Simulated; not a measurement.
# Hf2V2In, LDA with spin-orbit coupling: a self-consistent calculation at fixed positions

Program: an electronic-structure code (development build), plane waves with its own PAW datasets. The cell is a crystal's, with a point defect. It was generated, and needn't be a real material.

## Input

Lengths are in Å, energies in eV and positions fractional. Keys for the starting density, mixing and convergence are left out.

```yaml
crystal:
  lattice:
    - [-3.070615, 6.164968, 3.104849]
    - [3.043938, 0.011099, 3.055973]
    - [3.043151, 3.062809, 0.011886]
  atoms:
    - { symbol: Hf, position: [0.015209, 0.021816, 0.998116] }
    - { symbol: Hf, position: [0.497866, 0.483761, 0.96889] }
    - { symbol: V, position: [0.268168, 0.771379, 0.472051] }
    - { symbol: V, position: [0.763443, 0.240145, 0.523222] }
    - { symbol: In, position: [0.116386, 0.388206, 0.211304] }
kpoints:
  mp_grid: { grid: [3, 5, 5], shift: [0.0, 0.0, 0.5] }
magnetization:
  noncollinear: true
  spin_orbit: true
scf:
  occupations: { method: fermi_dirac }
hamiltonian:
  pseudopotentials: { kind: paw_fr }
  xc: lda
basis:
  ecutwfc: 420
```

## Result

- Free energy: -42162.1790 eV per cell, -8432.4358 eV per atom (its zero depends on the PAW datasets)
- Energy extrapolated to zero smearing: -42162.0546 eV per cell
- Valence electrons: 91
- k-points at the start of the run: 38
- Spin: spinor wavefunctions, with every site's spin moment under 0.01 μB

Electrons near each atom are the smooth valence density's integral over a sphere (radii in Å: Hf 1.40, V 1.40, In 1.40). The spheres may overlap, only waves up to 11 Å⁻¹ are summed, and the values aren't ionic charges.

| Atom | Electrons |
|---|---|
| Hf 1 | 24.17 |
| Hf 2 | 23.84 |
| V 3 | 12.09 |
| V 4 | 11.90 |
| In 5 | 12.33 |

Long-wave Fourier components of the smooth valence density, as its integral over the cell times exp(-iG·r), in electrons:

| h k l | d, Å | Re | Im |
|---|---|---|---|
| 1 0 0 | 7.117 | 8.23 | -10.4 |
| 1 0 1 | 3.684 | -6.51 | -13.3 |
| 0 1 0 | 3.678 | -4.95 | -10.4 |
| 0 1 1 | 3.677 | -5.26 | -3.06 |
| 2 0 0 | 3.558 | 20.7 | -8.03 |
| 1 1 1 | 3.538 | 16.6 | 12.3 |
| 1 -1 0 | 3.521 | 18.5 | 8.78 |
| 0 0 1 | 3.520 | 21.6 | -4.69 |
| 2 0 1 | 3.070 | 43.6 | -5.02 |
| 1 1 0 | 3.062 | 43.3 | -4.10 |
| 1 -1 -1 | 3.050 | 43.3 | -4.85 |
| 2 1 1 | 2.825 | 2.99 | -4.22 |
| 2 -1 0 | 2.807 | 2.88 | 6.37 |
| 1 0 -1 | 2.803 | 8.75 | 4.84 |

A later search on this cell and these settings reached a lower state, so the state above isn't the ground state.
